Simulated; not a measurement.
# TiPt3, PBEsol: a self-consistent calculation at fixed positions

Program: an electronic-structure code (development build), plane waves with its own PAW datasets. The cell is strained, with displaced atoms. It was generated, and needn't be a real material.

## Input

Lengths are in Å, energies in eV and positions fractional. Keys for the starting density, mixing and convergence are left out.

```yaml
crystal:
  lattice:
    - [3.881239, -0.004333, 0.01309]
    - [-0.004333, 3.870717, 0.002561]
    - [0.01309, 0.002561, 3.855583]
  atoms:
    - { symbol: Ti, position: [0.024266, 0.977263, 0.009533] }
    - { symbol: Pt, position: [0.978188, 0.533559, 0.502146] }
    - { symbol: Pt, position: [0.525962, 0.979142, 0.500351] }
    - { symbol: Pt, position: [0.490682, 0.491599, 0.008145] }
kpoints:
  mp_grid: { grid: [5, 5, 5], shift: [0.5, 0.0, 0.0] }
magnetization:
  spin_polarized: false
scf:
  occupations: { method: gaussian, width: 0.0774 }
  lower_state_search: "off"
hamiltonian:
  pseudopotentials: { kind: paw }
  xc: pbesol
basis:
  ecutwfc: 420
```

## Result

- Free energy: -39628.3926 eV per cell, -9907.0981 eV per atom (its zero depends on the PAW datasets)
- Energy extrapolated to zero smearing: -39628.3911 eV per cell
- Valence electrons: 66
- k-points at the start of the run: 63
- Spin: not polarised

Electrons near each atom are the smooth valence density's integral over a sphere (radii in Å: Ti 1.40, Pt 1.40). The spheres may overlap, only waves up to 11 Å⁻¹ are summed, and the values aren't ionic charges.

| Atom | Electrons |
|---|---|
| Ti 1 | 11.19 |
| Pt 2 | 17.34 |
| Pt 3 | 17.32 |
| Pt 4 | 17.26 |

Long-wave Fourier components of the smooth valence density, as its integral over the cell times exp(-iG·r), in electrons:

| h k l | d, Å | Re | Im |
|---|---|---|---|
| 1 0 0 | 3.881 | -4.53 | 1.83 |
| 0 1 0 | 3.871 | -4.38 | 5.03 |
| 0 0 1 | 3.856 | -4.52 | -0.99 |
| 1 0 1 | 2.745 | -3.42 | -4.37 |
| 1 -1 0 | 2.744 | -2.48 | -2.44 |
| 1 1 0 | 2.738 | -3.21 | 2.14 |
| 0 1 1 | 2.733 | -3.38 | -2.92 |
| 0 1 -1 | 2.730 | -3.38 | -2.90 |
| 1 0 -1 | 2.726 | -3.16 | -4.77 |
| 1 -1 1 | 2.240 | 27.2 | -1.97 |
| 1 1 1 | 2.238 | 28.2 | -0.85 |
| 1 -1 -1 | 2.231 | 27.2 | -0.34 |
| 1 1 -1 | 2.226 | 27.9 | 0.81 |
| 2 0 0 | 1.941 | 21.8 | -0.97 |

This state isn't known to be the ground state.
